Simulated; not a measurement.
# Sr2F2Cl, r2SCAN: a self-consistent calculation at fixed positions

Program: an electronic-structure code (development build), plane waves with its own PAW datasets. The cell is a crystal's, with a point defect. It was generated, and needn't be a real material.

## Input

Lengths are in Å, energies in eV and positions fractional. Keys for the starting density, mixing and convergence are left out.

```yaml
crystal:
  lattice:
    - [4.091017, 0.027512, 0.047147]
    - [0.027512, 4.107302, 0.021438]
    - [0.079509, 0.036153, 7.04339]
  atoms:
    - { symbol: Sr, position: [0.165432, 0.274545, 0.248385] }
    - { symbol: Sr, position: [0.659868, 0.727065, 0.775466] }
    - { symbol: F, position: [0.759195, 0.196124, 0.027714] }
    - { symbol: F, position: [0.270834, 0.781616, 0.991897] }
    - { symbol: Cl, position: [0.763379, 0.729812, 0.361305] }
kpoints:
  mp_grid: { grid: [5, 5, 3], shift: [0.5, 0.0, 0.5] }
magnetization:
  spin_polarized: false
scf:
  occupations: { method: fermi_dirac, width: 0.0102 }
  lower_state_search: "off"
hamiltonian:
  pseudopotentials: { kind: paw }
  xc: r2scan
basis:
  ecutwfc: 500
```

## Result

- Free energy: -9822.7561 eV per cell, -1964.5512 eV per atom (its zero depends on the PAW datasets)
- Energy extrapolated to zero smearing: -9822.7557 eV per cell
- Valence electrons: 41
- k-points at the start of the run: 38
- Spin: not polarised

Electrons near each atom are the smooth valence density's integral over a sphere (radii in Å: Sr 1.40, F 0.96, Cl 1.28). The spheres may overlap, only waves up to 11 Å⁻¹ are summed, and the values aren't ionic charges.

| Atom | Electrons |
|---|---|
| Sr 1 | 8.05 |
| Sr 2 | 8.03 |
| F 3 | 6.73 |
| F 4 | 6.74 |
| Cl 5 | 6.33 |

Long-wave Fourier components of the smooth valence density, as its integral over the cell times exp(-iG·r), in electrons:

| h k l | d, Å | Re | Im |
|---|---|---|---|
| 0 0 1 | 7.042 | 10.9 | -5.66 |
| 0 1 0 | 4.107 | 0.86 | 5.05 |
| 1 0 0 | 4.090 | -0.18 | 4.79 |
| 1 0 1 | 3.572 | -5.82 | -8.27 |
| 0 1 1 | 3.563 | -5.40 | -1.42 |
| 0 1 -1 | 3.532 | 12.1 | -1.85 |
| 0 0 2 | 3.521 | 0.26 | 4.31 |
| 1 0 -1 | 3.502 | 3.43 | 3.94 |
| 1 1 0 | 2.917 | -0.60 | -5.02 |
| 1 -1 0 | 2.879 | 0.34 | 5.62 |
| 1 1 1 | 2.718 | 12.8 | 1.79 |
| 1 0 2 | 2.699 | -2.22 | -1.11 |
| 0 1 2 | 2.687 | -2.57 | -0.86 |
| 1 1 -1 | 2.673 | 9.89 | -2.99 |

This state isn't known to be the ground state.
